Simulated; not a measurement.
# Fe2Rh4O8, PBE +U: a self-consistent calculation at fixed positions

Program: an electronic-structure code (development build), plane waves with its own PAW datasets. The cell is a known structure type with other elements put in, at an estimated volume. It was generated, and needn't be a real material.

## Input

Lengths are in Å, energies in eV and positions fractional. Keys for the starting density, mixing and convergence are left out.

```yaml
crystal:
  lattice:
    - [-3.09182217, 3.09182217, 3.95544569]
    - [3.09182217, -3.09182217, 3.95544569]
    - [3.09182217, 3.09182217, -3.95544569]
  atoms:
    - { symbol: Fe, position: [0.125, 0.875, 0.25], spin: 4.0 }
    - { symbol: Fe, position: [0.875, 0.125, 0.75], spin: -4.0 }
    - { symbol: Rh, position: [0.0, 0.5, 0.5], spin: 1.0 }
    - { symbol: Rh, position: [0.5, 0.5, 0.5], spin: -1.0 }
    - { symbol: Rh, position: [0.5, 0.5, 0.0], spin: 1.0 }
    - { symbol: Rh, position: [0.5, 0.0, 0.0], spin: -1.0 }
    - { symbol: O, position: [0.7106, 0.2413, 0.4693] }
    - { symbol: O, position: [0.2413, 0.272, 0.5307] }
    - { symbol: O, position: [0.272, 0.2413, 0.0307] }
    - { symbol: O, position: [0.2413, 0.7106, 0.9693] }
    - { symbol: O, position: [0.2894, 0.7587, 0.5307] }
    - { symbol: O, position: [0.7587, 0.2894, 0.0307] }
    - { symbol: O, position: [0.728, 0.7587, 0.9693] }
    - { symbol: O, position: [0.7587, 0.728, 0.4693] }
kpoints:
  mp_grid: { grid: [4, 4, 4], shift: [0.0, 0.0, 0.0] }
magnetization:
  spin_polarized: true
scf:
  occupations: { method: fermi_dirac, width: 0.0419 }
hamiltonian:
  pseudopotentials: { kind: paw }
  xc: pbe
  hubbard:
    projectors: all-electron-ortho-atomic
    sites: [{ species: Fe, l: d, u: 6.03, j: 0.98 }]
basis:
  ecutwfc: 420
```

## Result

- Free energy: -39099.8074 eV per cell, -2792.8434 eV per atom (its zero depends on the PAW datasets)
- Energy extrapolated to zero smearing: -39099.8074 eV per cell
- Valence electrons: 148
- k-points at the start of the run: 36 (the crystal's symmetry wasn't imposed)
- Spin: collinear
- Total spin moment of the cell: about 0.0 μB

Electrons near each atom are the smooth valence density's integral over a sphere (radii in Å: Fe 1.40, Rh 1.40, O 0.95). The spheres may overlap, only waves up to 11 Å⁻¹ are summed, and the values aren't ionic charges. The spin moments are the program's own, from other spheres that don't overlap.

| Atom | Electrons | Spin moment, μB |
|---|---|---|
| Fe 1 | 15.77 | 3.23 |
| Fe 2 | 15.77 | -3.23 |
| Rh 3 | 16.68 | 0.00 |
| Rh 4 | 16.68 | 0.00 |
| Rh 5 | 16.68 | 0.00 |
| Rh 6 | 16.68 | 0.00 |
| O 7 | 5.72 | -0.01 |
| O 8 | 5.72 | 0.01 |
| O 9 | 5.72 | -0.01 |
| O 10 | 5.72 | 0.01 |
| O 11 | 5.72 | 0.01 |
| O 12 | 5.72 | -0.01 |
| O 13 | 5.72 | 0.01 |
| O 14 | 5.72 | -0.01 |

Long-wave Fourier components of the smooth valence density, as the integral over the cell of the density times exp(-iG·r), in electrons:

| h k l | d, Å | Re | Im |
|---|---|---|---|
| 0 1 0 | 4.872 | -11.5 | 0.00 |
| 0 1 -1 | 4.872 | 11.5 | 0.00 |
| 1 0 0 | 4.872 | -11.5 | 0.00 |
| 1 0 -1 | 4.872 | -11.5 | 0.00 |
| 1 -1 1 | 3.092 | -24.3 | 0.00 |
| 1 -1 -1 | 3.092 | 24.3 | 0.00 |
| 0 2 -1 | 2.933 | -21.5 | 0.00 |
| 1 1 0 | 2.933 | 21.5 | 0.00 |
| 1 1 -2 | 2.933 | -21.5 | 0.00 |
| 2 0 -1 | 2.933 | 21.5 | 0.00 |
| 0 1 1 | 2.611 | 29.7 | 0.00 |
| 0 1 -2 | 2.611 | -29.7 | 0.00 |
| 1 0 1 | 2.611 | -29.7 | 0.00 |
| 1 0 -2 | 2.611 | -29.7 | 0.00 |

This state isn't known to be the ground state.
